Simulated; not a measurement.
# Ag4Cd2, a composed functional: a self-consistent calculation at fixed positions

Program: an electronic-structure code (development build), plane waves with its own PAW datasets. The cell is a known structure type with other elements put in, at an estimated volume. It was generated, and needn't be a real material.

## Input

Lengths are in Å, energies in eV and positions fractional. Keys for the starting density, mixing and convergence are left out.

```yaml
crystal:
  lattice:
    - [1.78589, 3.093251, 0.0]
    - [-1.78589, 3.093251, 0.0]
    - [0.0, 0.0, 11.2585]
  atoms:
    - { symbol: Ag, position: [0.3333, 0.3334, 0.0] }
    - { symbol: Ag, position: [0.6666, 0.6667, 0.5] }
    - { symbol: Cd, position: [0.3333, 0.3334, 0.375] }
    - { symbol: Cd, position: [0.6666, 0.6667, 0.875] }
    - { symbol: Ag, position: [0.0, 0.0, 0.25] }
    - { symbol: Ag, position: [0.0, 0.0, 0.75] }
kpoints:
  mp_grid: { grid: [6, 6, 2], shift: [0.0, 0.0, 0.0] }
magnetization:
  spin_polarized: false
scf:
  occupations: { method: fermi_dirac }
  lower_state_search: "off"
hamiltonian:
  pseudopotentials: { kind: paw }
  xc: { exchange: { rpw86: 0.6, pbe: 0.4 }, correlation: lda }
basis:
  ecutwfc: 420
```

## Result

- Free energy: -47355.0376 eV per cell, -7892.5063 eV per atom (its zero depends on the PAW datasets)
- Energy extrapolated to zero smearing: -47354.9914 eV per cell
- Valence electrons: 116
- k-points at the start of the run: 26
- Spin: not polarised

Electrons near each atom are the smooth valence density's integral over a sphere (radii in Å: Ag 1.40, Cd 1.40). The spheres may overlap, only waves up to 11 Å⁻¹ are summed, and the values aren't ionic charges.

| Atom | Electrons |
|---|---|
| Ag 1 | 18.22 |
| Ag 2 | 18.22 |
| Cd 3 | 19.30 |
| Cd 4 | 19.30 |
| Ag 5 | 18.21 |
| Ag 6 | 18.21 |

Long-wave Fourier components of the smooth valence density, as its integral over the cell times exp(-iG·r), in electrons:

| h k l | d, Å | Re | Im |
|---|---|---|---|
| 0 0 2 | 5.629 | -0.01 | 35.2 |
| 0 1 0 | 3.093 | -0.83 | 0.01 |
| 1 0 0 | 3.093 | -0.83 | -0.01 |
| 1 1 0 | 3.093 | -0.82 | 0.00 |
| 0 1 1 | 2.983 | -16.4 | -5.38 |
| 0 1 -1 | 2.983 | 16.4 | -5.39 |
| 1 0 1 | 2.983 | -16.4 | -5.39 |
| 1 0 -1 | 2.983 | 16.4 | -5.38 |
| 1 1 1 | 2.983 | 16.4 | 5.38 |
| 1 1 -1 | 2.983 | -16.4 | 5.38 |
| 0 0 4 | 2.815 | 22.4 | 0.00 |
| 0 1 2 | 2.711 | -35.0 | -12.4 |
| 0 1 -2 | 2.711 | -35.0 | 12.5 |
| 1 0 2 | 2.711 | -35.0 | -12.5 |

This state isn't known to be the ground state.
